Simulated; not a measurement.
# ReO6MgSr2, a composed functional: a self-consistent calculation at fixed positions

Program: an electronic-structure code (development build), plane waves with its own PAW datasets. The cell is strained, with displaced atoms. It was generated, and needn't be a real material.

## Input

Lengths are in Å, energies in eV and positions fractional. Keys for the starting density, mixing and convergence are left out.

```yaml
crystal:
  lattice:
    - [0.013186, 5.605, 0.093602]
    - [5.426622, 0.013186, -0.079076]
    - [2.776137, 2.742529, -4.073645]
  atoms:
    - { symbol: Re, position: [0.979147, 0.991859, 0.039419] }
    - { symbol: O, position: [0.221352, 0.264303, 0.029233] }
    - { symbol: O, position: [0.263946, 0.76054, 0.971991] }
    - { symbol: O, position: [0.718109, 0.757815, 0.022514] }
    - { symbol: O, position: [0.720503, 0.232397, 0.012425] }
    - { symbol: Mg, position: [0.508214, 0.508761, 0.982687] }
    - { symbol: O, position: [0.234857, 0.240967, 0.5213] }
    - { symbol: O, position: [0.742523, 0.739872, 0.480823] }
    - { symbol: Sr, position: [0.741644, 0.256987, 0.491903] }
    - { symbol: Sr, position: [0.262875, 0.786014, 0.495546] }
kpoints:
  mp_grid: { grid: [4, 4, 5], shift: [0.0, 0.5, 0.0] }
magnetization:
  spin_polarized: false
scf:
  occupations: { method: fermi_dirac, width: 0.0912 }
  lower_state_search: "off"
hamiltonian:
  pseudopotentials: { kind: paw }
  xc: { exchange: slater, correlation: lda }
basis:
  ecutwfc: 420
```

## Result

- Free energy: -22738.6829 eV per cell, -2273.8683 eV per atom (its zero depends on the PAW datasets)
- Energy extrapolated to zero smearing: -22738.6145 eV per cell
- Valence electrons: 81
- k-points at the start of the run: 40
- Spin: not polarised

Electrons near each atom are the smooth valence density's integral over a sphere (radii in Å: Re 1.40, O 0.95, Mg 1.40, Sr 1.40). The spheres may overlap, only waves up to 11 Å⁻¹ are summed, and the values aren't ionic charges.

| Atom | Electrons |
|---|---|
| Re 1 | 14.37 |
| O 2 | 5.69 |
| O 3 | 5.65 |
| O 4 | 5.67 |
| O 5 | 5.71 |
| Mg 6 | 10.40 |
| O 7 | 5.61 |
| O 8 | 5.78 |
| Sr 9 | 8.05 |
| Sr 10 | 8.07 |

Long-wave Fourier components of the smooth valence density, as its integral over the cell times exp(-iG·r), in electrons:

| h k l | d, Å | Re | Im |
|---|---|---|---|
| 1 0 0 | 4.691 | 0.45 | 1.71 |
| 0 1 1 | 4.577 | 1.67 | -2.14 |
| 1 0 1 | 4.548 | 4.34 | -1.52 |
| 0 1 0 | 4.459 | 4.50 | 0.81 |
| 0 0 1 | 4.078 | 15.8 | -3.28 |
| 1 1 1 | 3.908 | 16.0 | 3.59 |
| 1 -1 0 | 3.887 | 15.7 | 1.85 |
| 1 -1 -1 | 2.877 | 13.7 | 6.06 |
| 1 1 0 | 2.825 | 13.9 | -2.24 |
| 1 1 2 | 2.818 | 14.1 | 0.07 |
| 2 0 1 | 2.801 | 14.4 | -1.72 |
| 1 -1 1 | 2.755 | 13.8 | 1.00 |
| 0 2 1 | 2.712 | 13.6 | -0.23 |
| 1 0 -1 | 2.478 | -3.23 | 3.41 |

This state isn't known to be the ground state.
